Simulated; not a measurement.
# LiAl2O6Br, PBE: a self-consistent calculation at fixed positions

Program: an electronic-structure code (development build), plane waves with its own PAW datasets. The cell is a known structure type with other elements put in, at an estimated volume. It was generated, and needn't be a real material.

## Input

Lengths are in Å, energies in eV and positions fractional. Keys for the starting density, mixing and convergence are left out.

```yaml
crystal:
  lattice:
    - [5.217094, 0.0, 0.0]
    - [-2.608547, 4.518139, 0.0]
    - [0.0, 0.0, 7.320961]
  atoms:
    - { symbol: Li, position: [0.0, 0.0, 0.0] }
    - { symbol: Al, position: [0.3333, 0.6667, 0.0] }
    - { symbol: Al, position: [0.6667, 0.3333, 0.0] }
    - { symbol: O, position: [0.0, 0.63615, 0.1334] }
    - { symbol: O, position: [0.36385, 0.36385, 0.1334] }
    - { symbol: O, position: [0.63615, 0.0, 0.1334] }
    - { symbol: O, position: [0.36385, 0.0, 0.8666] }
    - { symbol: O, position: [0.63615, 0.63615, 0.8666] }
    - { symbol: O, position: [0.0, 0.36385, 0.8666] }
    - { symbol: Br, position: [0.0, 0.0, 0.5] }
kpoints:
  mp_grid: { grid: [4, 4, 3], shift: [0.0, 0.0, 0.0] }
magnetization:
  spin_polarized: false
scf:
  occupations: { method: gaussian, width: 0.0214 }
  lower_state_search: "off"
hamiltonian:
  pseudopotentials: { kind: paw }
  xc: pbe
basis:
  ecutwfc: 420
```

## Result

- Free energy: -7462.1947 eV per cell, -746.2195 eV per atom (its zero depends on the PAW datasets)
- Energy extrapolated to zero smearing: -7462.1902 eV per cell
- Valence electrons: 52
- k-points at the start of the run: 17
- Spin: not polarised

Electrons near each atom are the smooth valence density's integral over a sphere (radii in Å: Li 1.40, Al 1.40, O 0.95, Br 1.40). The spheres may overlap, only waves up to 11 Å⁻¹ are summed, and the values aren't ionic charges.

| Atom | Electrons |
|---|---|
| Li 1 | 3.21 |
| Al 2 | 3.52 |
| Al 3 | 3.52 |
| O 4 | 5.51 |
| O 5 | 5.51 |
| O 6 | 5.51 |
| O 7 | 5.51 |
| O 8 | 5.51 |
| O 9 | 5.51 |
| Br 10 | 5.59 |

Long-wave Fourier components of the smooth valence density, as its integral over the cell times exp(-iG·r), in electrons:

| h k l | d, Å | Re | Im |
|---|---|---|---|
| 0 0 1 | 7.321 | 24.0 | 0.00 |
| 0 1 0 | 4.518 | 2.20 | 0.00 |
| 1 0 0 | 4.518 | 2.20 | 0.00 |
| 1 -1 0 | 4.518 | 2.20 | 0.00 |
| 0 1 1 | 3.845 | -4.81 | 0.00 |
| 0 1 -1 | 3.845 | -4.81 | 0.00 |
| 1 0 1 | 3.845 | -4.81 | 0.00 |
| 1 0 -1 | 3.845 | -4.81 | 0.00 |
| 1 -1 1 | 3.845 | -4.81 | 0.00 |
| 1 -1 -1 | 3.845 | -4.81 | 0.00 |
| 0 0 2 | 3.660 | 4.38 | 0.00 |
| 0 1 2 | 2.844 | 4.26 | 0.00 |
| 0 1 -2 | 2.844 | 4.26 | 0.00 |
| 1 0 2 | 2.844 | 4.26 | 0.00 |

This state isn't known to be the ground state.
